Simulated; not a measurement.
# Na6F2O6N2, r2SCAN: a self-consistent calculation at fixed positions

Program: an electronic-structure code (development build), plane waves with its own PAW datasets. The cell is a known structure type with other elements put in, at an estimated volume. It was generated, and needn't be a real material.

## Input

Lengths are in Å, energies in eV and positions fractional. Keys for the starting density, mixing and convergence are left out.

```yaml
crystal:
  lattice:
    - [7.170647, 0.0, 0.0]
    - [0.0, 6.184551, 0.0]
    - [0.0, 0.0, 5.579732]
  atoms:
    - { symbol: Na, position: [0.244, 0.3277, 0.984] }
    - { symbol: Na, position: [0.256, 0.6723, 0.484] }
    - { symbol: Na, position: [0.756, 0.3277, 0.984] }
    - { symbol: Na, position: [0.744, 0.6723, 0.484] }
    - { symbol: F, position: [0.0, 0.8257, 0.0] }
    - { symbol: F, position: [0.5, 0.1743, 0.5] }
    - { symbol: O, position: [0.2056, 0.6902, 0.8975] }
    - { symbol: O, position: [0.2944, 0.3098, 0.3975] }
    - { symbol: O, position: [0.7944, 0.6902, 0.8975] }
    - { symbol: O, position: [0.7056, 0.3098, 0.3975] }
    - { symbol: Na, position: [0.5, 0.8386, 0.981] }
    - { symbol: Na, position: [0.0, 0.1614, 0.481] }
    - { symbol: "N", position: [0.5, 0.173, 0.8194] }
    - { symbol: "N", position: [0.0, 0.827, 0.3194] }
    - { symbol: O, position: [0.0, 0.101, 0.8975] }
    - { symbol: O, position: [0.5, 0.899, 0.3975] }
kpoints:
  mp_grid: { grid: [3, 3, 3], shift: [0.5, 0.0, 0.5] }
magnetization:
  spin_polarized: false
scf:
  occupations: { method: fermi_dirac, width: 0.0118 }
  lower_state_search: "off"
hamiltonian:
  pseudopotentials: { kind: paw }
  xc: r2scan
basis:
  ecutwfc: 500
```

## Result

- Free energy: -14702.0026 eV per cell, -918.8752 eV per atom (its zero depends on the PAW datasets)
- Energy extrapolated to zero smearing: -14701.9911 eV per cell
- Valence electrons: 114
- k-points at the start of the run: 8
- Spin: not polarised

Electrons near each atom are the smooth valence density's integral over a sphere (radii in Å: Na 1.40, F 0.96, O 0.95, N 1.02). The spheres may overlap, only waves up to 11 Å⁻¹ are summed, and the values aren't ionic charges.

| Atom | Electrons |
|---|---|
| Na 1 | 8.44 |
| Na 2 | 8.44 |
| Na 3 | 8.44 |
| Na 4 | 8.44 |
| F 5 | 6.44 |
| F 6 | 6.44 |
| O 7 | 5.39 |
| O 8 | 5.39 |
| O 9 | 5.39 |
| O 10 | 5.39 |
| Na 11 | 8.40 |
| Na 12 | 8.40 |
| N 13 | 4.34 |
| N 14 | 4.34 |
| O 15 | 5.38 |
| O 16 | 5.38 |

Long-wave Fourier components of the smooth valence density, as its integral over the cell times exp(-iG·r), in electrons:

| h k l | d, Å | Re | Im |
|---|---|---|---|
| 0 1 0 | 6.185 | 4.49 | 0.00 |
| 1 1 0 | 4.683 | 0.00 | 3.44 |
| 1 -1 0 | 4.683 | 0.00 | -3.44 |
| 1 0 1 | 4.404 | 7.74 | 0.70 |
| 1 0 -1 | 4.404 | 7.74 | -0.70 |
| 0 1 1 | 4.143 | -0.28 | 4.30 |
| 0 1 -1 | 4.143 | 0.28 | 4.30 |
| 1 1 1 | 3.587 | 0.28 | -0.63 |
| 1 1 -1 | 3.587 | 0.28 | 0.63 |
| 1 -1 1 | 3.587 | 0.28 | -0.63 |
| 1 -1 -1 | 3.587 | 0.28 | 0.63 |
| 2 0 0 | 3.585 | -2.91 | 0.00 |
| 2 1 0 | 3.102 | 40.6 | 0.00 |
| 2 -1 0 | 3.102 | 40.6 | 0.00 |

This state isn't known to be the ground state.
